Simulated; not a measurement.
# Nb3In, r2SCAN: a self-consistent calculation at fixed positions

Program: an electronic-structure code (development build), plane waves with its own PAW datasets. The cell is a crystal's, with a point defect. It was generated, and needn't be a real material.

## Input

Lengths are in Å, energies in eV and positions fractional. Keys for the starting density, mixing and convergence are left out.

```yaml
crystal:
  lattice:
    - [4.600211, 2.660692, 0.001006]
    - [-1.542756, 2.67689, -0.000471]
    - [3.072639, -0.008283, 4.805622]
  atoms:
    - { symbol: Nb, position: [0.042922, 0.627658, 0.256918] }
    - { symbol: Nb, position: [0.54331, 0.122565, 0.255735] }
    - { symbol: Nb, position: [0.459892, 0.87373, 0.747368] }
    - { symbol: In, position: [0.962946, 0.372733, 0.74985] }
kpoints:
  mp_grid: { grid: [4, 6, 4], shift: [0.0, 0.0, 0.0] }
magnetization:
  spin_polarized: false
scf:
  occupations: { method: tetrahedron }
  lower_state_search: "off"
hamiltonian:
  pseudopotentials: { kind: paw }
  xc: r2scan
basis:
  ecutwfc: 500
```

## Result

- Free energy: -19302.0316 eV per cell, -4825.5079 eV per atom (its zero depends on the PAW datasets)
- Valence electrons: 52
- k-points at the start of the run: 52
- Spin: not polarised

Electrons near each atom are the smooth valence density's integral over a sphere (radii in Å: Nb 1.40, In 1.40). The spheres may overlap, only waves up to 11 Å⁻¹ are summed, and the values aren't ionic charges.

| Atom | Electrons |
|---|---|
| Nb 1 | 11.25 |
| Nb 2 | 11.26 |
| Nb 3 | 11.26 |
| In 4 | 11.74 |

Long-wave Fourier components of the smooth valence density, as its integral over the cell times exp(-iG·r), in electrons:

| h k l | d, Å | Re | Im |
|---|---|---|---|
| 0 0 1 | 4.805 | -0.97 | 0.36 |
| 1 0 1 | 4.651 | 0.20 | 0.49 |
| 1 0 0 | 4.650 | 0.45 | -0.07 |
| 0 1 -1 | 2.942 | -0.86 | 0.63 |
| 0 1 0 | 2.941 | -0.45 | -0.52 |
| 1 0 2 | 2.744 | -1.03 | 0.12 |
| 1 0 -1 | 2.743 | 0.18 | -0.98 |
| 1 1 0 | 2.673 | -12.2 | -0.77 |
| 1 -1 1 | 2.669 | -11.9 | -0.46 |
| 2 0 1 | 2.657 | -12.3 | 1.44 |
| 0 0 2 | 2.402 | -20.9 | 0.62 |
| 1 1 -1 | 2.336 | -17.2 | 0.42 |
| 1 1 1 | 2.336 | 17.7 | -0.95 |
| 1 -1 2 | 2.334 | 17.8 | -1.42 |

This state isn't known to be the ground state.
